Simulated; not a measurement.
# Cr4O6, HSE06: a self-consistent calculation at fixed positions

Program: an electronic-structure code (development build), plane waves with its own PAW datasets. The cell matches entry 1011067 of the Crystallography Open Database, at 1.000 times its volume per atom.

## Input

Lengths are in Å, energies in eV and positions fractional. Keys for the starting density, mixing and convergence are left out.

```yaml
crystal:
  lattice:
    - [5.35, 0.0, 0.0]
    - [3.06863, 4.38246, 0.0]
    - [3.06863, 1.59743, 4.08096]
  atoms:
    - { symbol: Cr, position: [0.1, 0.1, 0.1] }
    - { symbol: Cr, position: [0.4, 0.4, 0.4] }
    - { symbol: Cr, position: [0.9, 0.9, 0.9] }
    - { symbol: Cr, position: [0.6, 0.6, 0.6] }
    - { symbol: O, position: [0.7, 0.8, 0.25] }
    - { symbol: O, position: [0.25, 0.7, 0.8] }
    - { symbol: O, position: [0.8, 0.25, 0.7] }
    - { symbol: O, position: [0.3, 0.2, 0.75] }
    - { symbol: O, position: [0.75, 0.3, 0.2] }
    - { symbol: O, position: [0.2, 0.75, 0.3] }
kpoints:
  mp_grid: { grid: [3, 3, 3], shift: [0, 0, 0] }
magnetization:
  spin_polarized: false
scf:
  occupations: { method: fermi_dirac, width: 0.1326 }
hamiltonian:
  pseudopotentials: { kind: paw }
  xc: hse06
basis:
  ecutwfc: 420
```

## Result

The hybrid ran on the mesh above. Its free energy and density were then corrected to a 5×5×5 mesh, by adding the change that a PBE run showed between the two meshes.

- Free energy: -16880.1611 eV per cell, -1688.0161 eV per atom (its zero depends on the PAW datasets)
- Valence electrons: 92
- k-points at the start of the run: 6
- Spin: not polarised

Electrons near each atom are the smooth valence density's integral over a sphere (radii in Å: Cr 1.40, O 0.95). The spheres may overlap, only waves up to 11 Å⁻¹ are summed, and the values aren't ionic charges.

| Atom | Electrons |
|---|---|
| Cr 1 | 18.85 |
| Cr 2 | 18.85 |
| Cr 3 | 18.85 |
| Cr 4 | 18.85 |
| O 5 | 6.57 |
| O 6 | 6.57 |
| O 7 | 6.57 |
| O 8 | 6.57 |
| O 9 | 6.57 |
| O 10 | 6.57 |

Long-wave Fourier components of the smooth valence density, as its integral over the cell times exp(-iG·r), in electrons:

| h k l | d, Å | Re | Im |
|---|---|---|---|
| 0 1 1 | 3.620 | 21.8 | 0.00 |
| 1 0 1 | 3.620 | 21.8 | 0.00 |
| 1 1 0 | 3.620 | 21.8 | 0.00 |
| 1 2 1 | 2.659 | -35.0 | 0.00 |
| 1 1 2 | 2.659 | -35.0 | 0.00 |
| 2 1 1 | 2.659 | -35.0 | 0.00 |
| 1 0 -1 | 2.470 | 24.5 | 0.00 |
| 1 -1 0 | 2.470 | 24.5 | 0.00 |
| 0 1 -1 | 2.470 | 24.5 | 0.00 |
| 2 2 2 | 2.263 | -45.4 | 0.00 |
| 0 1 2 | 2.168 | -8.27 | 0.00 |
| 0 2 1 | 2.168 | 8.27 | 0.00 |
| 1 0 2 | 2.168 | 8.27 | 0.00 |
| 1 2 0 | 2.168 | -8.27 | 0.00 |

This state isn't known to be the ground state.
